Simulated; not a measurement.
# Y2V2O8, a composed functional: a self-consistent calculation at fixed positions

Program: an electronic-structure code (development build), plane waves with its own PAW datasets. The cell matches entry 9009764 of the Crystallography Open Database, at 1.030 times its volume per atom.

## Input

Lengths are in Å, energies in eV and positions fractional. Keys for the starting density, mixing and convergence are left out.

```yaml
crystal:
  lattice:
    - [-3.59413877, 3.59413877, 3.17556397]
    - [3.59413877, -3.59413877, 3.17556397]
    - [3.59413877, 3.59413877, -3.17556397]
  atoms:
    - { symbol: "Y", position: [0.875, 0.125, 0.75] }
    - { symbol: "Y", position: [0.125, 0.875, 0.25] }
    - { symbol: V, position: [0.625, 0.375, 0.25] }
    - { symbol: V, position: [0.375, 0.625, 0.75] }
    - { symbol: O, position: [0.635, 0.2008, 0.4342] }
    - { symbol: O, position: [0.2008, 0.2666, 0.5658] }
    - { symbol: O, position: [0.2666, 0.2008, 0.0658] }
    - { symbol: O, position: [0.2008, 0.635, 0.9342] }
    - { symbol: O, position: [0.365, 0.7992, 0.5658] }
    - { symbol: O, position: [0.7992, 0.365, 0.0658] }
    - { symbol: O, position: [0.7334, 0.7992, 0.9342] }
    - { symbol: O, position: [0.7992, 0.7334, 0.4342] }
kpoints:
  mp_grid: { grid: [4, 4, 4], shift: [0.5, 0.5, 0.5] }
magnetization:
  spin_polarized: false
scf:
  occupations: { method: gaussian, width: 0.2259 }
  lower_state_search: "off"
hamiltonian:
  pseudopotentials: { kind: paw }
  xc: { exchange: { slater: 0.86, pbe: 0.14 }, correlation: lda }
basis:
  ecutwfc: 420
```

## Result

- Free energy: -17755.7437 eV per cell, -1479.6453 eV per atom (its zero depends on the PAW datasets)
- Energy extrapolated to zero smearing: -17755.7437 eV per cell
- Valence electrons: 96
- k-points at the start of the run: 11
- Spin: not polarised

Electrons near each atom are the smooth valence density's integral over a sphere (radii in Å: Y 1.40, V 1.40, O 0.95). The spheres may overlap, only waves up to 11 Å⁻¹ are summed, and the values aren't ionic charges.

| Atom | Electrons |
|---|---|
| Y 1 | 8.87 |
| Y 2 | 8.87 |
| V 3 | 14.65 |
| V 4 | 14.65 |
| O 5 | 5.70 |
| O 6 | 5.70 |
| O 7 | 5.70 |
| O 8 | 5.70 |
| O 9 | 5.70 |
| O 10 | 5.70 |
| O 11 | 5.70 |
| O 12 | 5.70 |

Long-wave Fourier components of the smooth valence density, as its integral over the cell times exp(-iG·r), in electrons:

| h k l | d, Å | Re | Im |
|---|---|---|---|
| 0 1 0 | 4.760 | -5.55 | 0.00 |
| 0 1 -1 | 4.760 | 5.55 | 0.00 |
| 1 0 0 | 4.760 | -5.55 | 0.00 |
| 1 0 -1 | 4.760 | -5.55 | 0.00 |
| 1 -1 1 | 3.594 | -37.0 | 0.00 |
| 1 -1 -1 | 3.594 | 37.0 | 0.00 |
| 0 1 1 | 2.868 | -14.4 | 0.00 |
| 0 1 -2 | 2.868 | 14.4 | 0.00 |
| 1 0 1 | 2.868 | 14.4 | 0.00 |
| 1 0 -2 | 2.868 | 14.4 | 0.00 |
| 1 -2 0 | 2.868 | 14.4 | 0.00 |
| 1 -2 1 | 2.868 | 14.4 | 0.00 |
| 2 -1 0 | 2.868 | 14.4 | 0.00 |
| 2 -1 -1 | 2.868 | -14.4 | 0.00 |

This state isn't known to be the ground state.
